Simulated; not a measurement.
# Fe10B6, a composed functional: a self-consistent calculation at fixed positions

Program: an electronic-structure code (development build), plane waves with its own PAW datasets. The cell is a known structure type with other elements put in, at an estimated volume. It was generated, and needn't be a real material.

## Input

Lengths are in Å, energies in eV and positions fractional. Keys for the starting density, mixing and convergence are left out.

```yaml
crystal:
  lattice:
    - [6.066184, 0.0, 0.0]
    - [-3.033092, 5.253473, 0.0]
    - [0.0, 0.0, 4.239999]
  atoms:
    - { symbol: Fe, position: [0.33333, 0.66667, 0.0] }
    - { symbol: Fe, position: [0.66666, 0.33333, 0.5] }
    - { symbol: Fe, position: [0.66667, 0.33333, 0.0] }
    - { symbol: Fe, position: [0.33334, 0.66667, 0.5] }
    - { symbol: Fe, position: [0.2371, 0.0, 0.25] }
    - { symbol: Fe, position: [0.2371, 0.2371, 0.75] }
    - { symbol: Fe, position: [0.0, 0.2371, 0.25] }
    - { symbol: Fe, position: [0.7629, 0.0, 0.75] }
    - { symbol: Fe, position: [0.7629, 0.7629, 0.25] }
    - { symbol: Fe, position: [0.0, 0.7629, 0.75] }
    - { symbol: B, position: [0.603, 0.0, 0.25] }
    - { symbol: B, position: [0.603, 0.603, 0.75] }
    - { symbol: B, position: [0.0, 0.603, 0.25] }
    - { symbol: B, position: [0.397, 0.0, 0.75] }
    - { symbol: B, position: [0.397, 0.397, 0.25] }
    - { symbol: B, position: [0.0, 0.397, 0.75] }
kpoints:
  mp_grid: { grid: [4, 4, 4], shift: [0.0, 0.0, 0.5] }
magnetization:
  spin_polarized: false
scf:
  occupations: { method: fermi_dirac }
  lower_state_search: "off"
hamiltonian:
  pseudopotentials: { kind: paw }
  xc: { exchange: { pbe: 0.6, rpw86: 0.4 }, correlation: vwn5 }
basis:
  ecutwfc: 420
```

## Result

- Free energy: -46149.9542 eV per cell, -2884.3721 eV per atom (its zero depends on the PAW datasets)
- Energy extrapolated to zero smearing: -46149.6432 eV per cell
- Valence electrons: 178
- k-points at the start of the run: 8
- Spin: not polarised

Electrons near each atom are the smooth valence density's integral over a sphere (radii in Å: Fe 1.40, B 1.15). The spheres may overlap, only waves up to 11 Å⁻¹ are summed, and the values aren't ionic charges.

| Atom | Electrons |
|---|---|
| Fe 1 | 17.12 |
| Fe 2 | 17.12 |
| Fe 3 | 17.12 |
| Fe 4 | 17.12 |
| Fe 5 | 16.45 |
| Fe 6 | 16.45 |
| Fe 7 | 16.45 |
| Fe 8 | 16.45 |
| Fe 9 | 16.45 |
| Fe 10 | 16.45 |
| B 11 | 3.19 |
| B 12 | 3.19 |
| B 13 | 3.19 |
| B 14 | 3.19 |
| B 15 | 3.19 |
| B 16 | 3.19 |

Long-wave Fourier components of the smooth valence density, as its integral over the cell times exp(-iG·r), in electrons:

| h k l | d, Å | Re | Im |
|---|---|---|---|
| 0 1 0 | 5.253 | 1.86 | 0.00 |
| 1 0 0 | 5.253 | 1.86 | 0.00 |
| 1 -1 0 | 5.253 | 1.86 | 0.00 |
| 1 1 0 | 3.033 | 23.5 | 0.00 |
| 1 -2 0 | 3.033 | 23.5 | 0.00 |
| 2 -1 0 | 3.033 | 23.5 | 0.00 |
| 0 2 0 | 2.627 | -38.4 | 0.00 |
| 2 0 0 | 2.627 | -38.4 | 0.00 |
| 2 -2 0 | 2.627 | -38.4 | 0.00 |
| 1 1 1 | 2.467 | -32.7 | 0.00 |
| 1 1 -1 | 2.467 | 32.7 | 0.00 |
| 1 -2 1 | 2.467 | -32.7 | 0.00 |
| 1 -2 -1 | 2.467 | 32.7 | 0.00 |
| 2 -1 1 | 2.467 | 32.7 | 0.00 |

This state isn't known to be the ground state.
